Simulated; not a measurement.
# NdSe2Rb, PBE +U with spin-orbit coupling: a self-consistent calculation at fixed positions

Program: an electronic-structure code (development build), plane waves with its own PAW datasets. The cell is a known structure type with other elements put in, at an estimated volume. It was generated, and needn't be a real material.

## Input

Lengths are in Å, energies in eV and positions fractional. Keys for the starting density, mixing and convergence are left out.

```yaml
crystal:
  lattice:
    - [2.166871, 3.753131, 0.0]
    - [-2.166871, 3.753131, 0.0]
    - [-2.166871, 1.25104, 7.885603]
  atoms:
    - { symbol: Nd, position: [0.5, 0.0, 0.5], spin: 3, spin_axis: [-0.26192, 0.15122, 0.95317] }
    - { symbol: Se, position: [0.2327, 0.5346, 0.6981] }
    - { symbol: Se, position: [0.7673, 0.4654, 0.3019] }
    - { symbol: Rb, position: [0.0, 0.0, 0.0] }
kpoints:
  mp_grid: { grid: [5, 5, 3], shift: [0.0, 0.0, 0.0] }
magnetization:
  noncollinear: true
  spin_orbit: true
scf:
  occupations: { method: fermi_dirac }
hamiltonian:
  pseudopotentials: { kind: paw_fr }
  xc: pbe
  hubbard:
    projectors: all-electron-ortho-atomic
    sites: [{ species: Nd, l: f, u_eff: 3.08 }]
basis:
  ecutwfc: 420
```

## Result

- Free energy: -21551.0061 eV per cell, -5387.7515 eV per atom (its zero depends on the PAW datasets)
- Energy extrapolated to zero smearing: -21551.0060 eV per cell
- Valence electrons: 55
- k-points at the start of the run: 38
- Spin: spinor wavefunctions
- Total spin moment of the cell: about (-2.5, 1.2, 0.5) μB

Electrons near each atom are the smooth valence density's integral over a sphere (radii in Å: Nd 1.40, Se 1.40, Rb 1.40). The spheres may overlap, only waves up to 11 Å⁻¹ are summed, and the values aren't ionic charges. The spin moments are the program's own, under a smooth weight round each atom that overlaps its neighbours', so an atom can show some of a neighbour's spin and they needn't add up to the total.

| Atom | Electrons | Spin moment (x, y, z), μB |
|---|---|---|
| Nd 1 | 11.38 | -2.42, 1.18, 0.44 |
| Se 2 | 15.10 | 0.02, -0.01, 0.00 |
| Se 3 | 15.10 | 0.02, -0.01, 0.00 |
| Rb 4 | 7.44 | 0.00, 0.00, 0.00 |

Eigenvalues of the Hubbard occupation matrices (spin and orbital together):

- Nd 1 4f: 0.00 0.00 0.01 0.01 0.01 0.02 0.02 0.02 0.03 0.03 0.05 1.00 1.00 1.00

Long-wave Fourier components of the smooth valence density, as its integral over the cell times exp(-iG·r), in electrons:

| h k l | d, Å | Re | Im |
|---|---|---|---|
| 0 0 1 | 7.886 | -14.1 | 0.00 |
| 0 0 2 | 3.943 | -6.19 | 0.00 |
| 1 1 0 | 3.707 | -0.15 | 0.00 |
| 0 1 1 | 3.707 | -0.15 | 0.00 |
| 1 0 0 | 3.707 | -0.15 | 0.00 |
| 0 1 0 | 3.577 | -10.8 | 0.00 |
| 1 0 -1 | 3.577 | -10.8 | 0.00 |
| 1 1 1 | 3.577 | -10.8 | 0.00 |
| 1 1 -1 | 3.169 | 32.0 | 0.00 |
| 0 1 2 | 3.169 | 32.0 | 0.00 |
| 1 0 1 | 3.169 | 32.0 | 0.00 |
| 0 1 -1 | 2.940 | 8.87 | 0.00 |
| 1 0 -2 | 2.940 | 8.87 | 0.00 |
| 1 1 2 | 2.940 | 8.87 | 0.00 |

This state isn't known to be the ground state. An open f shell has many self-consistent states, and a run often ends in a higher one.
